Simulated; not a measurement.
# Sn2Mg4, a composed functional: a self-consistent calculation at fixed positions

Program: an electronic-structure code (development build), plane waves with its own PAW datasets. The cell matches entry 1538681 of the Crystallography Open Database, at 0.971 times its volume per atom.

## Input

Lengths are in Å, energies in eV and positions fractional. Keys for the starting density, mixing and convergence are left out.

```yaml
crystal:
  lattice:
    - [0.0, 3.34759686, 3.34759686]
    - [3.34759686, 0.0, 3.34759686]
    - [3.34759686, 3.34759686, 0.0]
  atoms:
    - { symbol: Sn, position: [0.0, 0.0, 0.0] }
    - { symbol: Sn, position: [0.25, 0.25, 0.25] }
    - { symbol: Mg, position: [0.625, 0.625, 0.625] }
    - { symbol: Mg, position: [0.125, 0.625, 0.625] }
    - { symbol: Mg, position: [0.625, 0.625, 0.125] }
    - { symbol: Mg, position: [0.625, 0.125, 0.625] }
kpoints:
  mp_grid: { grid: [5, 5, 5], shift: [0.0, 0.0, 0.0] }
magnetization:
  spin_polarized: false
scf:
  occupations: { method: methfessel_paxton, width: 0.02 }
  lower_state_search: "off"
hamiltonian:
  pseudopotentials: { kind: paw }
  xc: { exchange: { b88: 0.56, slater: 0.44 }, correlation: lyp }
basis:
  ecutwfc: 420
```

## Result

- Free energy: -19516.9198 eV per cell, -3252.8200 eV per atom (its zero depends on the PAW datasets)
- Energy extrapolated to zero smearing: -19516.9197 eV per cell
- Valence electrons: 68
- k-points at the start of the run: 10
- Spin: not polarised

Electrons near each atom are the smooth valence density's integral over a sphere (radii in Å: Sn 1.40, Mg 1.40). The spheres may overlap, only waves up to 11 Å⁻¹ are summed, and the values aren't ionic charges.

| Atom | Electrons |
|---|---|
| Sn 1 | 12.93 |
| Sn 2 | 12.93 |
| Mg 3 | 10.02 |
| Mg 4 | 10.02 |
| Mg 5 | 10.02 |
| Mg 6 | 10.02 |

Long-wave Fourier components of the smooth valence density, as its integral over the cell times exp(-iG·r), in electrons:

| h k l | d, Å | Re | Im |
|---|---|---|---|
| 0 0 1 | 3.865 | -1.40 | 1.40 |
| 0 1 0 | 3.865 | -1.40 | 1.40 |
| 1 0 0 | 3.865 | -1.40 | 1.40 |
| 1 1 1 | 3.865 | -1.40 | -1.40 |
| 0 1 -1 | 2.367 | 13.0 | 0.00 |
| 1 0 -1 | 2.367 | 13.0 | 0.00 |
| 1 1 2 | 2.367 | 13.0 | 0.00 |
| 1 2 1 | 2.367 | 13.0 | 0.00 |
| 1 -1 0 | 2.367 | 13.0 | 0.00 |
| 2 1 1 | 2.367 | 13.0 | 0.00 |
| 0 1 2 | 2.019 | 13.3 | 13.3 |
| 0 2 1 | 2.019 | 13.3 | 13.3 |
| 1 0 2 | 2.019 | 13.3 | 13.3 |
| 1 1 -1 | 2.019 | 13.3 | -13.3 |

This state isn't known to be the ground state.
